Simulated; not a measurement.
# C3SnO2NH11, PBE: a self-consistent calculation at fixed positions

Program: an electronic-structure code (development build), plane waves with its own PAW datasets. The system is an isolated atom, molecule or cluster in a periodic box.

## Input

Lengths are in Å, energies in eV and positions fractional. Keys for the starting density, mixing and convergence are left out.

```yaml
crystal:
  lattice:
    - [16.20168, 0.0, 0.0]
    - [0.0, 16.925045, 0.0]
    - [0.0, 0.0, 14.529605]
  atoms:
    - { symbol: C, position: [0.415349266, 0.451027251, 0.55481894] }
    - { symbol: C, position: [0.392019643, 0.359862576, 0.543649292] }
    - { symbol: C, position: [0.462428856, 0.479420999, 0.479633097] }
    - { symbol: Sn, position: [0.588555596, 0.442758974, 0.484598553] }
    - { symbol: O, position: [0.650280048, 0.531021718, 0.55247437] }
    - { symbol: O, position: [0.598300975, 0.564686064, 0.607509228] }
    - { symbol: "N", position: [0.595478845, 0.644343129, 0.575934806] }
    - { symbol: H, position: [0.358845532, 0.478579257, 0.558283844] }
    - { symbol: H, position: [0.434638962, 0.461104781, 0.616443539] }
    - { symbol: H, position: [0.447792443, 0.32927085, 0.563320323] }
    - { symbol: H, position: [0.343971978, 0.339619973, 0.582010219] }
    - { symbol: H, position: [0.372376736, 0.353513411, 0.478616495] }
    - { symbol: H, position: [0.459465853, 0.541986286, 0.46289737] }
    - { symbol: H, position: [0.444674756, 0.453502853, 0.408404566] }
    - { symbol: H, position: [0.629779517, 0.432286945, 0.383556461] }
    - { symbol: H, position: [0.598977163, 0.352511235, 0.547237723] }
    - { symbol: H, position: [0.584139547, 0.645111733, 0.504140303] }
    - { symbol: H, position: [0.656028022, 0.67072915, 0.580140418] }
kpoints:
  mp_grid: { grid: [1, 1, 1], shift: [0.0, 0.0, 0.0] }
magnetization:
  spin_polarized: false
scf:
  occupations: { method: fermi_dirac, width: 0.0708 }
  lower_state_search: "off"
hamiltonian:
  pseudopotentials: { kind: paw }
  xc: pbe
basis:
  ecutwfc: 420
```

## Result

- Free energy: -8464.2919 eV per cell, -470.2384 eV per atom (its zero depends on the PAW datasets)
- Energy extrapolated to zero smearing: -8464.2919 eV per cell
- Valence electrons: 54
- k-points at the start of the run: 1
- Spin: not polarised

Electrons near each atom are the smooth valence density's integral over a sphere (radii in Å: C 1.06, Sn 1.40, O 0.95, N 1.02, H 0.66). The spheres may overlap, only waves up to 11 Å⁻¹ are summed, and the values aren't ionic charges.

| Atom | Electrons |
|---|---|
| C 1 | 4.96 |
| C 2 | 4.75 |
| C 3 | 4.55 |
| Sn 4 | 12.63 |
| O 5 | 5.97 |
| O 6 | 6.06 |
| N 7 | 5.36 |
| H 8 | 0.97 |
| H 9 | 1.06 |
| H 10 | 0.89 |
| H 11 | 0.97 |
| H 12 | 1.00 |
| H 13 | 0.88 |
| H 14 | 0.80 |
| H 15 | 0.70 |
| H 16 | 0.63 |
| H 17 | 0.90 |
| H 18 | 0.86 |

Long-wave Fourier components of the smooth valence density, as its integral over the cell times exp(-iG·r), in electrons:

| h k l | d, Å | Re | Im |
|---|---|---|---|
| 0 1 0 | 16.925 | -45.3 | -4.56 |
| 1 0 0 | 16.202 | -42.7 | 11.9 |
| 0 0 1 | 14.530 | -49.0 | 9.71 |
| 1 1 0 | 11.704 | 29.3 | -6.94 |
| 1 -1 0 | 11.704 | 42.4 | -14.8 |
| 0 1 1 | 11.024 | 38.5 | -2.43 |
| 0 1 -1 | 11.024 | 43.8 | 12.3 |
| 1 0 1 | 10.817 | 36.3 | -17.7 |
| 1 0 -1 | 10.817 | 41.3 | -3.43 |
| 1 1 1 | 9.114 | -22.9 | 6.95 |
| 1 1 -1 | 9.114 | -31.2 | 3.99 |
| 1 -1 1 | 9.114 | -38.3 | 23.0 |
| 1 -1 -1 | 9.114 | -38.3 | 4.74 |
| 0 2 0 | 8.463 | 25.6 | 7.43 |

This state isn't known to be the ground state.
